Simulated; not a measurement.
# Al5Se8Ti, r2SCAN: a self-consistent calculation at fixed positions

Program: an electronic-structure code (development build), plane waves with its own PAW datasets. The cell is a known structure type with other elements put in, then strained and with its atoms displaced. It was generated, and needn't be a real material.

## Input

Lengths are in Å, energies in eV and positions fractional. Keys for the starting density, mixing and convergence are left out.

```yaml
crystal:
  lattice:
    - [-0.042465, 3.432078, 0.0141]
    - [9.17403, -1.828487, -0.009884]
    - [2.155475, -0.061592, -8.507444]
  atoms:
    - { symbol: Al, position: [0.549003, 0.981535, 0.520838] }
    - { symbol: Se, position: [0.264846, 0.527819, 0.649468] }
    - { symbol: Se, position: [0.685735, 0.49474, 0.348157] }
    - { symbol: Se, position: [0.582708, 0.149796, 0.723127] }
    - { symbol: Se, position: [0.445188, 0.814331, 0.309312] }
    - { symbol: Al, position: [0.075799, 0.306853, 0.488236] }
    - { symbol: Al, position: [0.831052, 0.715794, 0.501288] }
    - { symbol: Ti, position: [0.036524, 0.006632, 0.988955] }
    - { symbol: Se, position: [0.663717, 0.346857, 0.009857] }
    - { symbol: Se, position: [0.330096, 0.695076, 0.004528] }
    - { symbol: Al, position: [0.802516, 0.609007, 0.880632] }
    - { symbol: Al, position: [0.213867, 0.410357, 0.169726] }
    - { symbol: Se, position: [0.888497, 0.83348, 0.696473] }
    - { symbol: Se, position: [0.074899, 0.158815, 0.329821] }
kpoints:
  mp_grid: { grid: [5, 2, 2], shift: [0.5, 0.5, 0.5] }
magnetization:
  spin_polarized: false
scf:
  occupations: { method: gaussian, width: 0.0347 }
  lower_state_search: "off"
hamiltonian:
  pseudopotentials: { kind: paw }
  xc: r2scan
basis:
  ecutwfc: 500
```

## Result

- Free energy: -49036.4007 eV per cell, -3502.6001 eV per atom (its zero depends on the PAW datasets)
- Energy extrapolated to zero smearing: -49036.3969 eV per cell
- Valence electrons: 155
- k-points at the start of the run: 10
- Spin: not polarised

Electrons near each atom are the smooth valence density's integral over a sphere (radii in Å: Al 1.40, Se 1.40, Ti 1.40). The spheres may overlap, only waves up to 11 Å⁻¹ are summed, and the values aren't ionic charges.

| Atom | Electrons |
|---|---|
| Al 1 | 2.21 |
| Se 2 | 15.22 |
| Se 3 | 15.33 |
| Se 4 | 15.08 |
| Se 5 | 15.22 |
| Al 6 | 2.36 |
| Al 7 | 2.61 |
| Ti 8 | 10.37 |
| Se 9 | 15.30 |
| Se 10 | 15.41 |
| Al 11 | 2.65 |
| Al 12 | 2.51 |
| Se 13 | 15.54 |
| Se 14 | 15.40 |

Long-wave Fourier components of the smooth valence density, as its integral over the cell times exp(-iG·r), in electrons:

| h k l | d, Å | Re | Im |
|---|---|---|---|
| 0 1 0 | 8.870 | -5.08 | 6.19 |
| 0 0 1 | 8.507 | -1.07 | 0.87 |
| 0 1 1 | 7.068 | -2.04 | 4.62 |
| 0 1 -1 | 5.501 | 4.52 | -6.21 |
| 0 2 0 | 4.435 | -5.36 | -3.55 |
| 0 2 1 | 4.401 | -3.47 | 8.55 |
| 0 1 2 | 4.266 | -8.22 | 4.48 |
| 0 0 2 | 4.253 | -9.57 | 6.17 |
| 0 2 -1 | 3.588 | -15.8 | 1.67 |
| 0 2 2 | 3.534 | 7.14 | 3.25 |
| 0 1 -2 | 3.513 | -18.5 | -4.99 |
| 1 -1 0 | 3.383 | 1.34 | 3.71 |
| 1 0 0 | 3.355 | -11.0 | 1.74 |
| 1 -1 -1 | 3.204 | -13.9 | -3.48 |

This state isn't known to be the ground state.
